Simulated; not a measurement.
# Na4Se8Ga, r2SCAN: a self-consistent calculation at fixed positions

Program: an electronic-structure code (development build), plane waves with its own PAW datasets. The cell is a known structure type with other elements put in, at an estimated volume. It was generated, and needn't be a real material.

## Input

Lengths are in Å, energies in eV and positions fractional. Keys for the starting density, mixing and convergence are left out.

```yaml
crystal:
  lattice:
    - [0.0, 5.272368, 5.272368]
    - [5.272368, 0.0, 5.272368]
    - [5.272368, 5.272368, 0.0]
  atoms:
    - { symbol: Na, position: [0.3974, 0.3974, 0.3974] }
    - { symbol: Na, position: [0.8078, 0.3974, 0.3974] }
    - { symbol: Na, position: [0.3974, 0.3974, 0.8078] }
    - { symbol: Na, position: [0.3974, 0.8078, 0.3974] }
    - { symbol: Se, position: [0.6343, 0.6343, 0.6343] }
    - { symbol: Se, position: [0.0971, 0.6343, 0.6343] }
    - { symbol: Se, position: [0.6343, 0.6343, 0.0971] }
    - { symbol: Se, position: [0.6343, 0.0971, 0.6343] }
    - { symbol: Se, position: [0.135, 0.135, 0.135] }
    - { symbol: Se, position: [0.595, 0.135, 0.135] }
    - { symbol: Se, position: [0.135, 0.135, 0.595] }
    - { symbol: Se, position: [0.135, 0.595, 0.135] }
    - { symbol: Ga, position: [0.0, 0.0, 0.0] }
kpoints:
  mp_grid: { grid: [3, 3, 3], shift: [0.0, 0.0, 0.0] }
magnetization:
  spin_polarized: false
scf:
  occupations: { method: gaussian, width: 0.2274 }
  lower_state_search: "off"
hamiltonian:
  pseudopotentials: { kind: paw }
  xc: r2scan
basis:
  ecutwfc: 500
```

## Result

- Free energy: -53568.4247 eV per cell, -4120.6481 eV per atom (its zero depends on the PAW datasets)
- Energy extrapolated to zero smearing: -53568.2070 eV per cell
- Valence electrons: 177
- k-points at the start of the run: 4
- Spin: not polarised

Electrons near each atom are the smooth valence density's integral over a sphere (radii in Å: Na 1.40, Se 1.40, Ga 1.40). The spheres may overlap, only waves up to 11 Å⁻¹ are summed, and the values aren't ionic charges.

| Atom | Electrons |
|---|---|
| Na 1 | 8.67 |
| Na 2 | 8.67 |
| Na 3 | 8.67 |
| Na 4 | 8.67 |
| Se 5 | 14.79 |
| Se 6 | 14.79 |
| Se 7 | 14.79 |
| Se 8 | 14.79 |
| Se 9 | 14.87 |
| Se 10 | 14.87 |
| Se 11 | 14.87 |
| Se 12 | 14.87 |
| Ga 13 | 12.02 |

Long-wave Fourier components of the smooth valence density, as its integral over the cell times exp(-iG·r), in electrons:

| h k l | d, Å | Re | Im |
|---|---|---|---|
| 0 0 1 | 6.088 | -5.28 | -7.28 |
| 0 1 0 | 6.088 | -5.28 | -7.28 |
| 1 0 0 | 6.088 | -5.28 | -7.28 |
| 1 1 1 | 6.088 | -5.28 | 7.28 |
| 0 1 1 | 5.272 | 6.54 | 0.00 |
| 1 0 1 | 5.272 | 6.54 | 0.00 |
| 1 1 0 | 5.272 | 6.54 | 0.00 |
| 0 1 -1 | 3.728 | 13.5 | 0.00 |
| 1 0 -1 | 3.728 | 13.5 | 0.00 |
| 1 1 2 | 3.728 | 13.5 | 0.00 |
| 1 2 1 | 3.728 | 13.5 | 0.00 |
| 1 -1 0 | 3.728 | 13.5 | 0.00 |
| 2 1 1 | 3.728 | 13.5 | 0.00 |
| 1 1 -1 | 3.179 | 15.4 | 9.06 |

This state isn't known to be the ground state.
